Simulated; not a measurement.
# Cl8Be4, r2SCAN: a self-consistent calculation at fixed positions

Program: an electronic-structure code (development build), plane waves with its own PAW datasets. The cell is a slab in vacuum. It was generated, and needn't be a real material.

## Input

Lengths are in Å, energies in eV and positions fractional. Keys for the starting density, mixing and convergence are left out.

```yaml
crystal:
  lattice:
    - [6.385127, 0.0, 0.0]
    - [-2.177123, 4.792607, 0.0]
    - [0.0, 0.0, 24.3802271]
  atoms:
    - { symbol: Cl, position: [0.494844, 0.289647, 0.42073079] }
    - { symbol: Cl, position: [0.955987, 0.555018, 0.61623487] }
    - { symbol: Cl, position: [0.914648, 0.9436, 0.38278576] }
    - { symbol: Cl, position: [0.461932, 0.352458, 0.58006675] }
    - { symbol: Cl, position: [0.161364, 0.663302, 0.46219748] }
    - { symbol: Cl, position: [0.623013, 0.938597, 0.65135682] }
    - { symbol: Cl, position: [0.34023, 0.696547, 0.34864318] }
    - { symbol: Cl, position: [0.745771, 0.932595, 0.52961236] }
    - { symbol: Be, position: [0.25321, 0.444968, 0.41181075] }
    - { symbol: Be, position: [0.696921, 0.712453, 0.59653164] }
    - { symbol: Be, position: [0.294543, 0.958157, 0.39991456] }
    - { symbol: Be, position: [0.756943, 0.254304, 0.58829835] }
kpoints:
  mp_grid: { grid: [3, 4, 1], shift: [0.0, 0.5, 0.0] }
magnetization:
  spin_polarized: false
scf:
  occupations: { method: cold, width: 0.0629 }
  lower_state_search: "off"
hamiltonian:
  pseudopotentials: { kind: paw }
  xc: r2scan
efield:
  axis: 3
  dipole_correction: true
  amplitude: 0.246
basis:
  ecutwfc: 500
```

## Result

- Free energy: -9058.2917 eV per cell, -754.8576 eV per atom (its zero depends on the PAW datasets)
- Energy extrapolated to zero smearing: -9058.2917 eV per cell
- Valence electrons: 64
- k-points at the start of the run: 6
- Spin: not polarised

Electrons near each atom are the smooth valence density's integral over a sphere (radii in Å: Cl 1.28, Be 1.31). The spheres may overlap, only waves up to 11 Å⁻¹ are summed, and the values aren't ionic charges.

| Atom | Electrons |
|---|---|
| Cl 1 | 6.41 |
| Cl 2 | 6.43 |
| Cl 3 | 6.17 |
| Cl 4 | 6.35 |
| Cl 5 | 6.34 |
| Cl 6 | 6.32 |
| Cl 7 | 6.37 |
| Cl 8 | 6.32 |
| Be 9 | 2.42 |
| Be 10 | 2.82 |
| Be 11 | 2.83 |
| Be 12 | 2.77 |

Long-wave Fourier components of the smooth valence density, as its integral over the cell times exp(-iG·r), in electrons:

| h k l | d, Å | Re | Im |
|---|---|---|---|
| 0 0 1 | 24.380 | -50.5 | -0.45 |
| 0 0 2 | 12.190 | 19.2 | 0.68 |
| 0 0 3 | 8.127 | 9.85 | -0.66 |
| 0 0 4 | 6.095 | -21.9 | 0.50 |
| 1 0 0 | 5.813 | -5.88 | 3.18 |
| 1 0 1 | 5.655 | -6.50 | -3.89 |
| 1 0 -1 | 5.655 | 14.7 | -1.14 |
| 1 0 2 | 5.247 | 13.8 | 2.87 |
| 1 0 -2 | 5.247 | -14.6 | -1.08 |
| 0 0 5 | 4.876 | 16.6 | -0.38 |
| 1 -1 0 | 4.798 | -2.27 | 3.59 |
| 0 1 0 | 4.793 | 0.68 | 8.08 |
| 1 0 3 | 4.728 | -12.1 | -0.96 |
| 1 0 -3 | 4.728 | 8.02 | 2.53 |

This state isn't known to be the ground state.
